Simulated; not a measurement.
# Na2Er2O3N, PBE: a self-consistent calculation at fixed positions

Program: an electronic-structure code (development build), plane waves with its own PAW datasets. The cell is a crystal's, with a point defect. It was generated, and needn't be a real material.

## Input

Lengths are in Å, energies in eV and positions fractional. Keys for the starting density, mixing and convergence are left out.

```yaml
crystal:
  lattice:
    - [5.127979, 3.080639, -0.045121]
    - [-1.691336, 3.049479, -0.01063]
    - [-1.728519, 0.97496, 5.648155]
  atoms:
    - { symbol: Na, position: [0.234531, 0.277615, 0.466475] }
    - { symbol: Na, position: [0.738375, 0.713704, 0.513134] }
    - { symbol: Er, position: [0.987263, 0.994226, 0.995905] }
    - { symbol: Er, position: [0.472231, 0.543803, 0.974064] }
    - { symbol: O, position: [0.145895, 0.573259, 0.845989] }
    - { symbol: O, position: [0.647835, 0.099591, 0.797636] }
    - { symbol: "N", position: [0.39303, 0.897847, 0.212262] }
    - { symbol: O, position: [0.912911, 0.408749, 0.231219] }
kpoints:
  mp_grid: { grid: [3, 5, 3], shift: [0.0, 0.5, 0.5] }
magnetization:
  spin_polarized: false
scf:
  occupations: { method: fermi_dirac }
  lower_state_search: "off"
hamiltonian:
  pseudopotentials: { kind: paw }
  xc: pbe
basis:
  ecutwfc: 420
```

## Result

- Free energy: -29237.9649 eV per cell, -3654.7456 eV per atom (its zero depends on the PAW datasets)
- Energy extrapolated to zero smearing: -29237.4951 eV per cell
- Valence electrons: 85
- k-points at the start of the run: 23
- Spin: not polarised

Electrons near each atom are the smooth valence density's integral over a sphere (radii in Å: Na 1.40, Er 1.40, O 0.95, N 1.02). The spheres may overlap, only waves up to 11 Å⁻¹ are summed, and the values aren't ionic charges.

| Atom | Electrons |
|---|---|
| Na 1 | 8.43 |
| Na 2 | 8.32 |
| Er 3 | 20.24 |
| Er 4 | 20.36 |
| O 5 | 5.75 |
| O 6 | 5.65 |
| N 7 | 4.64 |
| O 8 | 5.60 |

Long-wave Fourier components of the smooth valence density, as its integral over the cell times exp(-iG·r), in electrons:

| h k l | d, Å | Re | Im |
|---|---|---|---|
| 1 0 0 | 5.872 | 1.67 | -1.66 |
| 0 0 1 | 5.645 | 28.6 | 2.34 |
| 1 0 -1 | 4.516 | 3.16 | 0.99 |
| 1 0 1 | 3.734 | -1.21 | -7.08 |
| 0 1 0 | 3.335 | -3.70 | 3.61 |
| 0 1 1 | 3.325 | 0.26 | 4.69 |
| 1 1 0 | 3.015 | 12.0 | 0.34 |
| 2 0 0 | 2.936 | 14.9 | 3.54 |
| 1 -1 -1 | 2.923 | 12.8 | 5.56 |
| 1 1 1 | 2.864 | 25.0 | 9.65 |
| 2 0 -1 | 2.832 | 25.3 | 8.24 |
| 0 0 2 | 2.823 | 27.2 | 10.9 |
| 1 -1 0 | 2.797 | 23.3 | 10.6 |
| 1 0 -2 | 2.754 | -4.45 | -0.71 |

This state isn't known to be the ground state.
